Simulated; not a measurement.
# Sc2W2Se2F2, PBE0: a self-consistent calculation at fixed positions

Program: an electronic-structure code (development build), plane waves with its own PAW datasets. The cell is a known structure type with other elements put in, then strained and with its atoms displaced. It was generated, and needn't be a real material.

## Input

Lengths are in Å, energies in eV and positions fractional. Keys for the starting density, mixing and convergence are left out.

```yaml
crystal:
  lattice:
    - [4.028241, -0.038927, 0.053192]
    - [-0.038927, 4.01337, 0.087838]
    - [0.118033, 0.194912, 8.789901]
  atoms:
    - { symbol: Sc, position: [0.264495, 0.246749, 0.347892] }
    - { symbol: Sc, position: [0.76815, 0.751924, 0.65362] }
    - { symbol: W, position: [0.751727, 0.264839, 0.00352] }
    - { symbol: W, position: [0.265379, 0.760856, 0.002587] }
    - { symbol: Se, position: [0.738973, 0.747855, 0.191566] }
    - { symbol: Se, position: [0.249827, 0.248688, 0.802693] }
    - { symbol: F, position: [0.763173, 0.231619, 0.498263] }
    - { symbol: F, position: [0.24895, 0.747605, 0.49798] }
kpoints:
  mp_grid: { grid: [3, 3, 1], shift: [0, 0, 0] }
magnetization:
  spin_polarized: false
scf:
  occupations: { method: fermi_dirac }
hamiltonian:
  pseudopotentials: { kind: paw }
  xc: pbe0
basis:
  ecutwfc: 420
```

## Result

The hybrid ran on the mesh above. Its free energy and density were then corrected to a 5×5×2 mesh, by adding the change that a PBE run showed between the two meshes.

- Free energy: -37598.9537 eV per cell, -4699.8692 eV per atom (its zero depends on the PAW datasets)
- Valence electrons: 96
- k-points at the start of the run: 5
- Spin: not polarised

Electrons near each atom are the smooth valence density's integral over a sphere (radii in Å: Sc 1.40, W 1.40, Se 1.40, F 0.96). The spheres may overlap, only waves up to 11 Å⁻¹ are summed, and the values aren't ionic charges.

| Atom | Electrons |
|---|---|
| Sc 1 | 9.19 |
| Sc 2 | 9.22 |
| W 3 | 12.44 |
| W 4 | 12.45 |
| Se 5 | 15.31 |
| Se 6 | 15.22 |
| F 7 | 6.74 |
| F 8 | 6.74 |

Long-wave Fourier components of the smooth valence density, as its integral over the cell times exp(-iG·r), in electrons:

| h k l | d, Å | Re | Im |
|---|---|---|---|
| 0 0 1 | 8.781 | 11.1 | -0.40 |
| 0 0 2 | 4.391 | 7.02 | -1.22 |
| 1 0 0 | 4.027 | -0.99 | -0.01 |
| 0 1 0 | 4.010 | 0.54 | 0.07 |
| 0 1 1 | 3.710 | 9.95 | 0.68 |
| 1 0 1 | 3.699 | 9.34 | 2.59 |
| 1 0 -1 | 3.623 | -12.7 | -1.50 |
| 0 1 -1 | 3.588 | -11.8 | 0.24 |
| 0 1 2 | 3.029 | 25.8 | 0.68 |
| 1 0 2 | 3.009 | 25.8 | -0.23 |
| 1 0 -2 | 2.928 | -24.6 | 1.09 |
| 0 0 3 | 2.927 | -3.30 | -2.37 |
| 0 1 -2 | 2.897 | -24.3 | 0.24 |
| 1 -1 0 | 2.870 | 8.63 | -0.05 |

This state isn't known to be the ground state.
